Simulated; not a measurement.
# Cu2S2, LDA +U: a self-consistent calculation at fixed positions

Program: an electronic-structure code (development build), plane waves with its own PAW datasets. The cell is a known structure type with other elements put in, at an estimated volume. It was generated, and needn't be a real material.

## Input

Lengths are in Å, energies in eV and positions fractional. Keys for the starting density, mixing and convergence are left out.

```yaml
crystal:
  lattice:
    - [5.06230705, 2.53115353, 2.53115353]
    - [2.53115353, 5.06230705, 2.53115353]
    - [2.53115353, 2.53115353, 5.06230705]
  atoms:
    - { symbol: Cu, position: [0.0, 0.0, 0.0], spin: 1.0 }
    - { symbol: Cu, position: [0.5, 0.5, 0.5], spin: 1.0 }
    - { symbol: S, position: [0.25, 0.25, 0.25] }
    - { symbol: S, position: [0.75, 0.75, 0.75] }
kpoints:
  mp_grid: { grid: [6, 6, 6], shift: [0.5, 0.5, 0.5] }
magnetization:
  spin_polarized: true
scf:
  occupations: { method: gaussian, width: 0.0806 }
hamiltonian:
  pseudopotentials: { kind: paw }
  xc: lda
  hubbard:
    projectors: all-electron-ortho-atomic
    sites: [{ species: Cu, l: d, u_eff: 2.82 }]
basis:
  ecutwfc: 420
```

## Result

- Free energy: -14849.5879 eV per cell, -3712.3970 eV per atom (its zero depends on the PAW datasets)
- Energy extrapolated to zero smearing: -14849.5835 eV per cell
- Valence electrons: 50
- k-points at the start of the run: 28
- Spin: collinear, with every site's spin moment under 0.01 μB

Electrons near each atom are the smooth valence density's integral over a sphere (radii in Å: Cu 1.40, S 1.32). The spheres may overlap, only waves up to 11 Å⁻¹ are summed, and the values aren't ionic charges.

| Atom | Electrons |
|---|---|
| Cu 1 | 18.39 |
| Cu 2 | 18.39 |
| S 3 | 5.20 |
| S 4 | 5.20 |

Long-wave Fourier components of the smooth valence density, as its integral over the cell times exp(-iG·r), in electrons:

| h k l | d, Å | Re | Im |
|---|---|---|---|
| 2 2 2 | 2.923 | 23.8 | 0.00 |
| 0 1 1 | 2.923 | 23.9 | 0.00 |
| 1 0 1 | 2.923 | 23.9 | 0.00 |
| 1 1 0 | 2.923 | 23.9 | 0.00 |
| 2 1 1 | 2.531 | 30.2 | 0.00 |
| 1 1 2 | 2.531 | 30.2 | 0.00 |
| 1 2 1 | 2.531 | 30.2 | 0.00 |
| 3 3 2 | 1.790 | 21.6 | 0.00 |
| 2 3 3 | 1.790 | 21.6 | 0.00 |
| 3 2 3 | 1.790 | 21.6 | 0.00 |
| 1 0 -1 | 1.790 | 21.6 | 0.00 |
| 1 -1 0 | 1.790 | 21.6 | 0.00 |
| 0 1 -1 | 1.790 | 21.6 | 0.00 |
| 4 3 3 | 1.526 | 17.6 | 0.00 |

This state isn't known to be the ground state.
